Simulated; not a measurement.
# Se2CdNi2, a composed functional: a self-consistent calculation at fixed positions

Program: an electronic-structure code (development build), plane waves with its own PAW datasets. The cell is a known structure type with other elements put in, at an estimated volume. It was generated, and needn't be a real material.

## Input

Lengths are in Å, energies in eV and positions fractional. Keys for the starting density, mixing and convergence are left out.

```yaml
crystal:
  lattice:
    - [0.0, 3.827116, 0.0]
    - [3.827116, 0.0, 0.0]
    - [1.913558, 1.913558, -6.60148]
  atoms:
    - { symbol: Se, position: [0.36, 0.36, 0.28] }
    - { symbol: Se, position: [0.64, 0.64, 0.72] }
    - { symbol: Cd, position: [0.0, 0.0, 0.0] }
    - { symbol: Ni, position: [0.75, 0.25, 0.5], spin: 2.0 }
    - { symbol: Ni, position: [0.25, 0.75, 0.5], spin: 2.0 }
kpoints:
  mp_grid: { grid: [5, 5, 3], shift: [0, 0, 0] }
magnetization:
  spin_polarized: true
scf:
  occupations: { method: gaussian, width: 0.157 }
hamiltonian:
  pseudopotentials: { kind: paw }
  xc:
    exchange: hjs_pbesol
    correlation: pbesol
    exx: { coeff: 0.292, omega: 0.228 }
basis:
  ecutwfc: 420
```

## Result

- Free energy: -30721.7795 eV per cell, -6144.3559 eV per atom (its zero depends on the PAW datasets)
- Energy extrapolated to zero smearing: -30721.7710 eV per cell
- Valence electrons: 88
- k-points at the start of the run: 24
- Spin: collinear
- Total spin moment of the cell: about 2.3 μB

Electrons near each atom are the smooth valence density's integral over a sphere (radii in Å: Se 1.40, Cd 1.40, Ni 1.38). The spheres may overlap, only waves up to 11 Å⁻¹ are summed, and the values aren't ionic charges. The spin moments are the program's own, from other spheres that don't overlap.

| Atom | Electrons | Spin moment, μB |
|---|---|---|
| Se 1 | 15.16 | 0.12 |
| Se 2 | 15.16 | 0.11 |
| Cd 3 | 18.48 | -0.13 |
| Ni 4 | 17.72 | 1.09 |
| Ni 5 | 17.72 | 1.09 |

Long-wave Fourier components of the smooth valence density, as its integral over the cell times exp(-iG·r), in electrons:

| h k l | d, Å | Re | Im |
|---|---|---|---|
| 0 0 1 | 6.601 | -21.0 | 0.00 |
| 0 1 0 | 3.676 | -0.49 | -0.01 |
| 0 1 1 | 3.676 | -0.49 | -0.01 |
| 1 0 0 | 3.676 | -0.49 | 0.00 |
| 1 0 1 | 3.676 | -0.48 | 0.00 |
| 0 0 2 | 3.301 | 21.2 | 0.00 |
| 0 1 2 | 2.888 | 31.7 | 0.04 |
| 0 1 -1 | 2.888 | 31.7 | 0.05 |
| 1 0 2 | 2.888 | 31.6 | 0.01 |
| 1 0 -1 | 2.888 | 31.6 | 0.01 |
| 1 1 1 | 2.706 | 6.96 | 0.03 |
| 1 -1 0 | 2.706 | 6.92 | -0.02 |
| 1 1 0 | 2.504 | 32.8 | -0.01 |
| 1 -1 1 | 2.504 | 32.9 | 0.00 |

This state isn't known to be the ground state.
